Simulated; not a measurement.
# Rb4Se5, r2SCAN: a self-consistent calculation at fixed positions

Program: an electronic-structure code (development build), plane waves with its own PAW datasets. The cell is a crystal's, with a point defect. It was generated, and needn't be a real material.

## Input

Lengths are in Å, energies in eV and positions fractional. Keys for the starting density, mixing and convergence are left out.

```yaml
crystal:
  lattice:
    - [3.97859, 5.323673, 0.033566]
    - [3.975087, -5.321139, -0.039085]
    - [0.005604, -0.053374, -7.78348]
  atoms:
    - { symbol: Rb, position: [0.103159, 0.887359, 0.049481] }
    - { symbol: Rb, position: [0.899142, 0.106504, 0.536863] }
    - { symbol: Se, position: [0.776125, 0.199414, 0.000247] }
    - { symbol: Se, position: [0.200511, 0.781195, 0.487916] }
    - { symbol: Se, position: [0.084425, 0.395477, 0.162477] }
    - { symbol: Se, position: [0.930431, 0.605657, 0.663613] }
    - { symbol: Se, position: [0.592751, 0.925894, 0.180893] }
    - { symbol: Rb, position: [0.578792, 0.409212, 0.322078] }
    - { symbol: Rb, position: [0.41523, 0.560972, 0.808469] }
kpoints:
  mp_grid: { grid: [3, 3, 3], shift: [0.0, 0.5, 0.5] }
magnetization:
  spin_polarized: false
scf:
  occupations: { method: fermi_dirac }
  lower_state_search: "off"
hamiltonian:
  pseudopotentials: { kind: paw }
  xc: r2scan
basis:
  ecutwfc: 500
```

## Result

- Free energy: -40511.0672 eV per cell, -4501.2297 eV per atom (its zero depends on the PAW datasets)
- Energy extrapolated to zero smearing: -40511.0658 eV per cell
- Valence electrons: 116
- k-points at the start of the run: 14
- Spin: not polarised

Electrons near each atom are the smooth valence density's integral over a sphere (radii in Å: Rb 1.40, Se 1.40). The spheres may overlap, only waves up to 11 Å⁻¹ are summed, and the values aren't ionic charges.

| Atom | Electrons |
|---|---|
| Rb 1 | 7.47 |
| Rb 2 | 7.46 |
| Se 3 | 15.02 |
| Se 4 | 15.03 |
| Se 5 | 14.98 |
| Se 6 | 15.10 |
| Se 7 | 15.04 |
| Rb 8 | 7.47 |
| Rb 9 | 7.46 |

Long-wave Fourier components of the smooth valence density, as the integral over the cell of the density times exp(-iG·r), in electrons:

| h k l | d, Å | Re | Im |
|---|---|---|---|
| 0 0 1 | 7.783 | 5.60 | -15.2 |
| 1 0 0 | 6.373 | 19.7 | 6.93 |
| 0 1 0 | 6.369 | -4.27 | 6.39 |
| 1 -1 0 | 5.322 | -32.8 | 11.6 |
| 0 1 1 | 4.952 | -4.52 | -34.8 |
| 1 0 -1 | 4.948 | -5.29 | 2.84 |
| 1 0 1 | 4.914 | -8.13 | 23.3 |
| 0 1 -1 | 4.907 | 17.6 | -9.90 |
| 1 -1 -1 | 4.421 | -20.8 | 16.0 |
| 1 -1 1 | 4.365 | 15.6 | 29.2 |
| 1 1 0 | 3.977 | 9.49 | 7.39 |
| 0 0 2 | 3.892 | 7.14 | -27.8 |
| 1 1 1 | 3.543 | -8.27 | 9.65 |
| 1 1 -1 | 3.539 | -3.47 | -10.2 |

This state isn't known to be the ground state.
